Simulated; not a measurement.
# Ti4S4, r2SCAN: a self-consistent calculation at fixed positions

Program: an electronic-structure code (development build), plane waves with its own PAW datasets. The cell is a known structure type with other elements put in, at an estimated volume. It was generated, and needn't be a real material.

## Input

Lengths are in Å, energies in eV and positions fractional. Keys for the starting density, mixing and convergence are left out.

```yaml
crystal:
  lattice:
    - [3.471266, 0.0, 0.0]
    - [0.0, 6.942532, 0.0]
    - [0.0, 0.0, 6.170054]
  atoms:
    - { symbol: Ti, position: [0.0, 0.25, 0.19], spin: 1.0 }
    - { symbol: Ti, position: [0.0, 0.75, 0.19], spin: -1.0 }
    - { symbol: Ti, position: [0.5, 0.0, 0.81], spin: 1.0 }
    - { symbol: Ti, position: [0.5, 0.5, 0.81], spin: -1.0 }
    - { symbol: S, position: [0.0, 0.25, 0.69] }
    - { symbol: S, position: [0.0, 0.75, 0.69] }
    - { symbol: S, position: [0.5, 0.0, 0.31] }
    - { symbol: S, position: [0.5, 0.5, 0.31] }
kpoints:
  mp_grid: { grid: [5, 3, 3], shift: [0.5, 0.0, 0.5] }
magnetization:
  spin_polarized: true
scf:
  occupations: { method: methfessel_paxton, width: 0.0155 }
hamiltonian:
  pseudopotentials: { kind: paw }
  xc: r2scan
basis:
  ecutwfc: 500
```

## Result

- Free energy: -13650.5962 eV per cell, -1706.3245 eV per atom (its zero depends on the PAW datasets)
- Energy extrapolated to zero smearing: -13650.5962 eV per cell
- Valence electrons: 72
- k-points at the start of the run: 23 (the crystal's symmetry wasn't imposed)
- Spin: collinear
- Total spin moment of the cell: about 0.0 μB

Electrons near each atom are the smooth valence density's integral over a sphere (radii in Å: Ti 1.40, S 1.32). The spheres may overlap, only waves up to 11 Å⁻¹ are summed, and the values aren't ionic charges. The spin moments are the program's own, from other spheres that don't overlap.

| Atom | Electrons | Spin moment, μB |
|---|---|---|
| Ti 1 | 10.68 | -0.98 |
| Ti 2 | 10.68 | -0.98 |
| Ti 3 | 10.68 | 0.98 |
| Ti 4 | 10.68 | 0.98 |
| S 5 | 5.41 | -0.03 |
| S 6 | 5.41 | -0.03 |
| S 7 | 5.41 | 0.03 |
| S 8 | 5.41 | 0.03 |

Long-wave Fourier components of the smooth valence density, as the integral over the cell of the density times exp(-iG·r), in electrons:

| h k l | d, Å | Re | Im |
|---|---|---|---|
| 0 0 1 | 6.170 | 8.01 | 0.00 |
| 0 0 2 | 3.085 | -29.7 | 0.00 |
| 0 2 1 | 3.025 | 0.00 | 17.2 |
| 0 2 -1 | 3.025 | 0.00 | -17.2 |
| 1 0 1 | 3.025 | 0.00 | -17.2 |
| 1 0 -1 | 3.025 | 0.00 | 17.2 |
| 1 2 0 | 2.455 | -30.9 | 0.00 |
| 1 -2 0 | 2.455 | -30.9 | 0.00 |
| 0 2 2 | 2.306 | 0.00 | 19.6 |
| 0 2 -2 | 2.306 | 0.00 | -19.6 |
| 1 0 2 | 2.306 | 0.00 | -19.6 |
| 1 0 -2 | 2.306 | 0.00 | 19.6 |
| 1 2 1 | 2.281 | -6.33 | 0.00 |
| 1 2 -1 | 2.281 | -6.33 | 0.00 |

This state isn't known to be the ground state.
